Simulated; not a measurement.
# Mg8H16, r2SCAN: a self-consistent calculation at fixed positions

Program: an electronic-structure code (development build), plane waves with its own PAW datasets. The cell is a crystal's, with a point defect. It was generated, and needn't be a real material.

## Input

Lengths are in Å, energies in eV and positions fractional. Keys for the starting density, mixing and convergence are left out.

```yaml
crystal:
  lattice:
    - [4.583812, 4.543958, -2.898373]
    - [0.081402, 4.511124, 2.971724]
    - [4.682271, -4.511786, 3.095663]
  atoms:
    - { symbol: Mg, position: [0.997884, 0.991076, 0.981881] }
    - { symbol: Mg, position: [0.468671, 0.006472, 0.454075] }
    - { symbol: Mg, position: [0.281917, 0.520634, 0.715535] }
    - { symbol: Mg, position: [0.775451, 0.519473, 0.282477] }
    - { symbol: H, position: [0.251601, 0.510565, 0.276] }
    - { symbol: Mg, position: [0.002627, 0.009441, 0.493672] }
    - { symbol: Mg, position: [0.757923, 0.466668, 0.733248] }
    - { symbol: Mg, position: [0.542392, 0.947015, 0.961256] }
    - { symbol: H, position: [0.491249, 0.696521, 0.844862] }
    - { symbol: H, position: [0.239329, 0.145256, 0.025438] }
    - { symbol: H, position: [0.975326, 0.614252, 0.332715] }
    - { symbol: H, position: [0.707411, 0.150677, 0.583091] }
    - { symbol: Mg, position: [0.423433, 0.148162, 0.754493] }
    - { symbol: H, position: [0.182773, 0.600352, 0.999437] }
    - { symbol: H, position: [0.902382, 0.2039, 0.304766] }
    - { symbol: H, position: [0.623721, 0.700151, 0.558615] }
    - { symbol: H, position: [0.290218, 0.850259, 0.451215] }
    - { symbol: H, position: [0.046535, 0.393423, 0.698094] }
    - { symbol: H, position: [0.740815, 0.833964, 0.883877] }
    - { symbol: H, position: [0.515006, 0.381839, 0.15168] }
    - { symbol: H, position: [0.318805, 0.318778, 0.506519] }
    - { symbol: H, position: [0.070544, 0.852188, 0.730907] }
    - { symbol: H, position: [0.771168, 0.413626, 0.999792] }
    - { symbol: H, position: [0.583126, 0.877058, 0.253793] }
kpoints:
  mp_grid: { grid: [3, 4, 3], shift: [0.0, 0.5, 0.5] }
magnetization:
  spin_polarized: false
scf:
  occupations: { method: fermi_dirac, width: 0.0214 }
  lower_state_search: "off"
hamiltonian:
  pseudopotentials: { kind: paw }
  xc: r2scan
total_charge: 2
basis:
  ecutwfc: 500
```

## Result

- Free energy: -15660.4820 eV per cell, -652.5201 eV per atom (its zero depends on the PAW datasets)
- Energy extrapolated to zero smearing: -15660.4818 eV per cell
- Valence electrons: 94
- k-points at the start of the run: 18
- Spin: not polarised

Electrons near each atom are the smooth valence density's integral over a sphere (radii in Å: Mg 1.40, H 0.66). The spheres may overlap, only waves up to 11 Å⁻¹ are summed, and the values aren't ionic charges.

| Atom | Electrons |
|---|---|
| Mg 1 | 8.72 |
| Mg 2 | 9.52 |
| Mg 3 | 9.31 |
| Mg 4 | 9.14 |
| H 5 | 0.34 |
| Mg 6 | 8.82 |
| Mg 7 | 9.01 |
| Mg 8 | 9.61 |
| H 9 | 0.75 |
| H 10 | 0.58 |
| H 11 | 0.65 |
| H 12 | 0.66 |
| Mg 13 | 9.09 |
| H 14 | 0.57 |
| H 15 | 0.71 |
| H 16 | 0.67 |
| H 17 | 0.66 |
| H 18 | 0.65 |
| H 19 | 0.76 |
| H 20 | 0.53 |
| H 21 | 0.74 |
| H 22 | 0.70 |
| H 23 | 0.64 |
| H 24 | 0.71 |

Long-wave Fourier components of the smooth valence density, as its integral over the cell times exp(-iG·r), in electrons:

| h k l | d, Å | Re | Im |
|---|---|---|---|
| 0 0 1 | 6.901 | -4.70 | 17.6 |
| 1 0 0 | 6.683 | -7.62 | 5.00 |
| 1 0 -1 | 4.992 | -10.5 | 11.4 |
| 0 1 0 | 4.965 | 11.4 | -2.77 |
| 1 1 0 | 4.696 | -6.37 | -6.80 |
| 1 0 1 | 4.630 | 9.65 | -4.94 |
| 0 1 -1 | 4.591 | -3.04 | 5.75 |
| 1 1 -1 | 4.519 | 9.83 | 2.62 |
| 0 1 1 | 3.635 | 8.15 | 1.35 |
| 1 -1 0 | 3.523 | -1.93 | -10.3 |
| 1 1 1 | 3.455 | -9.93 | 1.92 |
| 0 0 2 | 3.450 | -0.22 | 9.13 |
| 2 0 0 | 3.341 | 9.75 | 9.30 |
| 1 -1 1 | 3.321 | 0.04 | 4.77 |

This state isn't known to be the ground state.
